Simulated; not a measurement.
# Rb2Al2F8, r2SCAN: a self-consistent calculation at fixed positions

Program: an electronic-structure code (development build), plane waves with its own PAW datasets. The cell is strained, with displaced atoms. It was generated, and needn't be a real material.

## Input

Lengths are in Å, energies in eV and positions fractional. Keys for the starting density, mixing and convergence are left out.

```yaml
crystal:
  lattice:
    - [5.23122, -0.013748, 0.00305]
    - [-0.013748, 5.243623, -0.024006]
    - [0.003739, -0.029437, 6.281879]
  atoms:
    - { symbol: Rb, position: [0.992192, 0.503769, 0.506508] }
    - { symbol: Rb, position: [0.506214, 0.998575, 0.49773] }
    - { symbol: Al, position: [0.009339, 0.99743, 0.999956] }
    - { symbol: Al, position: [0.49316, 0.505856, 0.006469] }
    - { symbol: F, position: [0.295595, 0.21162, 0.986836] }
    - { symbol: F, position: [0.776487, 0.28481, 0.999041] }
    - { symbol: F, position: [0.715449, 0.780913, 0.011824] }
    - { symbol: F, position: [0.206981, 0.710265, 0.0007] }
    - { symbol: F, position: [0.002311, 0.007434, 0.277491] }
    - { symbol: F, position: [0.491955, 0.48655, 0.702581] }
    - { symbol: F, position: [0.009799, 0.995634, 0.730611] }
    - { symbol: F, position: [0.490522, 0.498468, 0.27372] }
kpoints:
  mp_grid: { grid: [4, 4, 3], shift: [0.5, 0.5, 0.5] }
magnetization:
  spin_polarized: false
scf:
  occupations: { method: fermi_dirac }
  lower_state_search: "off"
hamiltonian:
  pseudopotentials: { kind: paw }
  xc: r2scan
basis:
  ecutwfc: 500
```

## Result

- Free energy: -14135.0839 eV per cell, -1177.9237 eV per atom (its zero depends on the PAW datasets)
- Energy extrapolated to zero smearing: -14135.0839 eV per cell
- Valence electrons: 80
- k-points at the start of the run: 24
- Spin: not polarised

Electrons near each atom are the smooth valence density's integral over a sphere (radii in Å: Rb 1.40, Al 1.40, F 0.96). The spheres may overlap, only waves up to 11 Å⁻¹ are summed, and the values aren't ionic charges.

| Atom | Electrons |
|---|---|
| Rb 1 | 7.46 |
| Rb 2 | 7.46 |
| Al 3 | 4.52 |
| Al 4 | 4.35 |
| F 5 | 6.83 |
| F 6 | 6.81 |
| F 7 | 6.82 |
| F 8 | 6.84 |
| F 9 | 6.80 |
| F 10 | 6.76 |
| F 11 | 6.82 |
| F 12 | 6.83 |

Long-wave Fourier components of the smooth valence density, as its integral over the cell times exp(-iG·r), in electrons:

| h k l | d, Å | Re | Im |
|---|---|---|---|
| 0 0 1 | 6.282 | 11.0 | 0.03 |
| 0 1 0 | 5.243 | -0.22 | -0.47 |
| 1 0 0 | 5.231 | -0.45 | -0.51 |
| 0 1 -1 | 4.044 | -0.28 | 0.01 |
| 1 0 1 | 4.022 | 1.65 | 0.43 |
| 1 0 -1 | 4.018 | -0.55 | -0.64 |
| 0 1 1 | 4.007 | 1.72 | 0.08 |
| 1 -1 0 | 3.713 | 14.0 | -1.46 |
| 1 1 0 | 3.694 | 14.1 | 1.52 |
| 1 -1 1 | 3.207 | 6.05 | -1.16 |
| 1 1 -1 | 3.192 | 5.08 | 0.93 |
| 1 -1 -1 | 3.186 | 2.80 | -0.57 |
| 1 1 1 | 3.176 | 4.03 | 0.22 |
| 0 0 2 | 3.141 | 11.0 | -1.16 |

This state isn't known to be the ground state.
